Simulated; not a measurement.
# N4Pd4Ca2, a composed functional: a self-consistent calculation at fixed positions

Program: an electronic-structure code (development build), plane waves with its own PAW datasets. The cell is a known structure type with other elements put in, at an estimated volume. It was generated, and needn't be a real material.

## Input

Lengths are in Å, energies in eV and positions fractional. Keys for the starting density, mixing and convergence are left out.

```yaml
crystal:
  lattice:
    - [0.0, 4.783933, 3.03718]
    - [0.0, -4.783933, 3.03718]
    - [5.543615, 0.0, -3.03718]
  atoms:
    - { symbol: "N", position: [0.3202, 0.6798, 0.0] }
    - { symbol: "N", position: [0.6798, 0.3202, 0.0] }
    - { symbol: "N", position: [0.4298, 0.5702, 0.5] }
    - { symbol: "N", position: [0.0702, 0.9298, 0.5] }
    - { symbol: Pd, position: [0.371, 0.371, 0.742] }
    - { symbol: Pd, position: [0.629, 0.629, 0.258] }
    - { symbol: Pd, position: [0.379, 0.879, 0.758] }
    - { symbol: Pd, position: [0.121, 0.621, 0.242] }
    - { symbol: Ca, position: [0.0, 0.0, 0.0] }
    - { symbol: Ca, position: [0.75, 0.25, 0.5] }
kpoints:
  mp_grid: { grid: [4, 4, 3], shift: [0.5, 0.5, 0.0] }
magnetization:
  spin_polarized: false
scf:
  occupations: { method: fermi_dirac }
  lower_state_search: "off"
hamiltonian:
  pseudopotentials: { kind: paw }
  xc: { exchange: r2scan, correlation: pbe }
basis:
  ecutwfc: 500
```

## Result

- Free energy: -33118.6272 eV per cell, -3311.8627 eV per atom (its zero depends on the PAW datasets)
- Energy extrapolated to zero smearing: -33118.4886 eV per cell
- Valence electrons: 112
- k-points at the start of the run: 16
- Spin: not polarised

Electrons near each atom are the smooth valence density's integral over a sphere (radii in Å: N 1.02, Pd 1.40, Ca 1.40). The spheres may overlap, only waves up to 11 Å⁻¹ are summed, and the values aren't ionic charges.

| Atom | Electrons |
|---|---|
| N 1 | 4.64 |
| N 2 | 4.64 |
| N 3 | 4.64 |
| N 4 | 4.64 |
| Pd 5 | 17.42 |
| Pd 6 | 17.42 |
| Pd 7 | 17.42 |
| Pd 8 | 17.42 |
| Ca 9 | 8.28 |
| Ca 10 | 8.28 |

Long-wave Fourier components of the smooth valence density, as its integral over the cell times exp(-iG·r), in electrons:

| h k l | d, Å | Re | Im |
|---|---|---|---|
| 0 1 0 | 4.654 | -16.7 | 16.7 |
| 1 0 0 | 4.654 | -16.7 | -16.7 |
| 1 0 -1 | 4.654 | -16.7 | 16.7 |
| 0 1 -1 | 4.654 | -16.7 | -16.7 |
| 1 -1 1 | 3.622 | 0.11 | 0.00 |
| 1 -1 -1 | 3.622 | 0.11 | 0.00 |
| 0 1 1 | 2.998 | 20.3 | 20.3 |
| 0 1 -2 | 2.998 | 20.3 | -20.3 |
| 1 0 1 | 2.998 | 20.3 | -20.3 |
| 1 0 -2 | 2.998 | 20.3 | 20.3 |
| 0 0 2 | 2.772 | -20.4 | 0.00 |
| 1 -2 0 | 2.736 | -3.74 | 3.74 |
| 1 -2 1 | 2.736 | -3.74 | -3.74 |
| 2 -1 0 | 2.736 | -3.74 | 3.74 |

This state isn't known to be the ground state.
